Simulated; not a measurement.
# Ba2Ti2O6, r2SCAN +U: a self-consistent calculation at fixed positions

Program: an electronic-structure code (development build), plane waves with its own PAW datasets. The cell matches entry 9014492 of the Crystallography Open Database, at 1.035 times its volume per atom.

## Input

Lengths are in Å, energies in eV and positions fractional. Keys for the starting density, mixing and convergence are left out.

```yaml
crystal:
  lattice:
    - [-4.0284437, -2.86976547, 2.87993064]
    - [-4.0284437, 2.86976547, -2.87993064]
    - [0.0, 2.86976547, 2.87993064]
  atoms:
    - { symbol: Ba, position: [0.0, 0.0, 0.0] }
    - { symbol: Ba, position: [0.5, 0.5, 0.0] }
    - { symbol: Ti, position: [0.0085, 0.4915, 0.517] }
    - { symbol: Ti, position: [0.5085, 0.9915, 0.517] }
    - { symbol: O, position: [0.2445, 0.7555, 0.489] }
    - { symbol: O, position: [0.7445, 0.2555, 0.489] }
    - { symbol: O, position: [0.246165, 0.253835, 0.50453] }
    - { symbol: O, position: [0.746165, 0.753835, 0.50453] }
    - { symbol: O, position: [0.002265, 0.497735, 0.99233] }
    - { symbol: O, position: [0.502265, 0.997735, 0.99233] }
kpoints:
  mp_grid: { grid: [3, 3, 5], shift: [0.5, 0.5, 0.0] }
magnetization:
  spin_polarized: false
scf:
  occupations: { method: fermi_dirac, width: 0.1049 }
hamiltonian:
  pseudopotentials: { kind: paw }
  xc: r2scan
  hubbard: { projectors: atomic, sites: [{ species: Ti, l: d, u_eff: 1.79 }] }
basis:
  ecutwfc: 500
```

## Result

- Free energy: -20363.4868 eV per cell, -2036.3487 eV per atom (its zero depends on the PAW datasets)
- Energy extrapolated to zero smearing: -20363.4868 eV per cell
- Valence electrons: 80
- k-points at the start of the run: 16
- Spin: not polarised

Electrons near each atom are the smooth valence density's integral over a sphere (radii in Å: Ba 1.40, Ti 1.40, O 0.95). The spheres may overlap, only waves up to 11 Å⁻¹ are summed, and the values aren't ionic charges.

| Atom | Electrons |
|---|---|
| Ba 1 | 7.41 |
| Ba 2 | 7.41 |
| Ti 3 | 11.49 |
| Ti 4 | 11.49 |
| O 5 | 5.72 |
| O 6 | 5.72 |
| O 7 | 5.73 |
| O 8 | 5.73 |
| O 9 | 5.73 |
| O 10 | 5.73 |

Eigenvalues of the Hubbard occupation matrices (for one spin):

- Ti 3 3d: 0.29 0.29 0.29 0.46 0.46
- Ti 4 3d: 0.29 0.29 0.29 0.46 0.46

Long-wave Fourier components of the smooth valence density, as its integral over the cell times exp(-iG·r), in electrons:

| h k l | d, Å | Re | Im |
|---|---|---|---|
| 0 0 1 | 4.066 | -16.9 | 1.95 |
| 1 -1 0 | 4.066 | -16.9 | 1.95 |
| 1 1 0 | 4.028 | -17.0 | 0.00 |
| 1 -1 1 | 2.880 | 10.8 | -2.13 |
| 1 -1 -1 | 2.870 | 11.2 | 0.00 |
| 0 2 0 | 2.862 | 11.0 | 2.79 |
| 1 1 1 | 2.862 | 11.0 | -2.79 |
| 1 1 -1 | 2.862 | 11.0 | 2.79 |
| 2 0 0 | 2.862 | 11.0 | -2.79 |
| 0 2 -1 | 2.343 | 14.8 | -3.81 |
| 2 0 1 | 2.343 | 14.8 | 3.81 |
| 0 2 1 | 2.337 | 14.5 | 0.00 |
| 2 0 -1 | 2.337 | 14.5 | 0.00 |
| 0 0 2 | 2.033 | 30.1 | -0.91 |

This state isn't known to be the ground state.
